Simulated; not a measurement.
# Ti2O4, a composed functional: a self-consistent calculation at fixed positions

Program: an electronic-structure code (development build), plane waves with its own PAW datasets. The cell is strained, with displaced atoms. It was generated, and needn't be a real material.

## Input

Lengths are in Å, energies in eV and positions fractional. Keys for the starting density, mixing and convergence are left out.

```yaml
crystal:
  lattice:
    - [-1.68194701, 1.93613009, 4.80661829]
    - [1.85988684, -1.7482177, 4.80265443]
    - [1.70128943, 1.76756012, -4.73192756]
  atoms:
    - { symbol: Ti, position: [0.98637431, 0.98309215, 0.95597078] }
    - { symbol: Ti, position: [0.70859344, 0.2372233, 0.44871332] }
    - { symbol: O, position: [0.13582635, 0.14660962, 0.93115917] }
    - { symbol: O, position: [0.95410318, 0.40568768, 0.49798344] }
    - { symbol: O, position: [0.56817687, 0.02295126, 0.4691053] }
    - { symbol: O, position: [0.87657869, 0.80390733, 0.02065663] }
kpoints:
  mp_grid: { grid: [3, 3, 4], shift: [0, 0, 0] }
magnetization:
  spin_polarized: false
scf:
  occupations: { method: fermi_dirac, width: 0.0609 }
hamiltonian:
  pseudopotentials: { kind: paw }
  xc:
    exchange: pbe
    correlation: pbe
    exx: { coeff: 0.234, omega: 0.224 }
basis:
  ecutwfc: 420
```

## Result

The hybrid ran on the mesh above. Its free energy and density were then corrected to a 5×5×7 mesh, by adding the change that a PBE run showed between the two meshes.

- Free energy: -7271.2182 eV per cell, -1211.8697 eV per atom (its zero depends on the PAW datasets)
- Valence electrons: 48
- k-points at the start of the run: 19
- Spin: not polarised

Electrons near each atom are the smooth valence density's integral over a sphere (radii in Å: Ti 1.40, O 0.95). The spheres may overlap, only waves up to 11 Å⁻¹ are summed, and the values aren't ionic charges.

| Atom | Electrons |
|---|---|
| Ti 1 | 13.82 |
| Ti 2 | 12.48 |
| O 3 | 6.04 |
| O 4 | 5.95 |
| O 5 | 5.95 |
| O 6 | 5.96 |

Long-wave Fourier components of the smooth valence density, as its integral over the cell times exp(-iG·r), in electrons:

| h k l | d, Å | Re | Im |
|---|---|---|---|
| 1 1 -1 | 4.799 | 1.34 | -0.35 |
| 1 0 0 | 3.500 | 13.0 | 11.5 |
| 0 1 -1 | 3.409 | 11.1 | 10.6 |
| 0 1 0 | 3.379 | 13.7 | -9.61 |
| 1 0 -1 | 3.296 | 10.6 | -14.0 |
| 0 0 1 | 2.578 | -0.22 | 0.05 |
| 1 -1 0 | 2.553 | 0.06 | -0.40 |
| 2 1 -1 | 2.469 | 0.02 | 2.08 |
| 1 2 -1 | 2.426 | -0.39 | -1.88 |
| 2 2 -2 | 2.400 | 8.39 | -0.62 |
| 1 2 -2 | 2.375 | -3.93 | 0.23 |
| 2 1 -2 | 2.336 | -2.40 | -1.30 |
| 1 1 0 | 2.325 | 3.18 | 1.86 |
| 0 2 -1 | 2.254 | 1.07 | -3.77 |

This state isn't known to be the ground state.
